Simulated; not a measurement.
# Cl5BrCs2V2, LDA +U: a self-consistent calculation at fixed positions

Program: an electronic-structure code (development build), plane waves with its own PAW datasets. The cell is a crystal's, with a point defect. It was generated, and needn't be a real material.

## Input

Lengths are in Å, energies in eV and positions fractional. Keys for the starting density, mixing and convergence are left out.

```yaml
crystal:
  lattice:
    - [3.487239, 6.617181, -0.070256]
    - [-3.769629, 6.780219, 0.050136]
    - [-0.100438, -0.009691, 6.062978]
  symmetry: { detect: false, time_reversal: true }
  atoms:
    - { symbol: Cl, position: [0.183909, 0.185523, 0.214641] }
    - { symbol: Br, position: [0.8365, 0.328926, 0.752262] }
    - { symbol: Cl, position: [0.713984, 0.147174, 0.209445] }
    - { symbol: Cl, position: [0.81276, 0.858536, 0.726466] }
    - { symbol: Cl, position: [0.194658, 0.651583, 0.290321] }
    - { symbol: Cl, position: [0.339249, 0.851711, 0.751559] }
    - { symbol: Cs, position: [0.642861, 0.673676, 0.246885] }
    - { symbol: Cs, position: [0.33651, 0.339161, 0.759362] }
    - { symbol: V, position: [0.012822, 0.958697, 0.013745], spin: 2.0 }
    - { symbol: V, position: [0.015071, 0.980882, 0.495055], spin: 2.0 }
kpoints:
  mp_grid: { grid: [3, 3, 3], shift: [0.5, 0.5, 0.5] }
magnetization:
  spin_polarized: true
scf:
  occupations: { method: fermi_dirac }
  lower_state_search: standard
hamiltonian:
  pseudopotentials: { kind: paw }
  xc: lda
  hubbard: { projectors: atomic, sites: [{ species: V, l: d, u_eff: 4.08 }] }
basis:
  ecutwfc: 420
```

## Result

- Free energy: -24653.3357 eV per cell, -2465.3336 eV per atom (its zero depends on the PAW datasets)
- Energy extrapolated to zero smearing: -24653.3357 eV per cell
- Valence electrons: 86
- k-points at the start of the run: 14
- Spin: collinear
- Total spin moment of the cell: about 0.0 μB

Electrons near each atom are the smooth valence density's integral over a sphere (radii in Å: Cl 1.28, Br 1.40, Cs 1.40, V 1.40). The spheres may overlap, only waves up to 11 Å⁻¹ are summed, and the values aren't ionic charges. The spin moments are the program's own, from other spheres that don't overlap.

| Atom | Electrons | Spin moment, μB |
|---|---|---|
| Cl 1 | 6.13 | 0.01 |
| Br 2 | 6.07 | 0.00 |
| Cl 3 | 6.28 | -0.01 |
| Cl 4 | 6.18 | 0.00 |
| Cl 5 | 6.21 | 0.00 |
| Cl 6 | 6.19 | 0.00 |
| Cs 7 | 6.66 | 0.00 |
| Cs 8 | 6.67 | 0.00 |
| V 9 | 11.85 | -2.34 |
| V 10 | 11.77 | 2.50 |

Long-wave Fourier components of the smooth valence density, as its integral over the cell times exp(-iG·r), in electrons:

| h k l | d, Å | Re | Im |
|---|---|---|---|
| 1 1 0 | 6.694 | 22.5 | 1.96 |
| 0 1 0 | 6.494 | 22.9 | 3.46 |
| 1 0 0 | 6.261 | 20.3 | -2.42 |
| 0 0 1 | 6.060 | 1.06 | -1.12 |
| 1 1 -1 | 4.502 | 0.03 | 2.15 |
| 0 1 1 | 4.493 | 1.88 | -2.21 |
| 1 1 1 | 4.483 | -1.32 | -2.09 |
| 1 0 -1 | 4.423 | -0.37 | 2.32 |
| 0 1 -1 | 4.371 | 0.27 | -2.91 |
| 1 0 1 | 4.289 | -1.25 | -0.91 |
| 1 2 0 | 3.876 | 18.4 | 6.21 |
| 2 1 0 | 3.728 | 18.2 | 3.89 |
| 1 -1 0 | 3.624 | 18.1 | -0.10 |
| 2 2 0 | 3.347 | 3.40 | 6.09 |

This state isn't known to be the ground state.
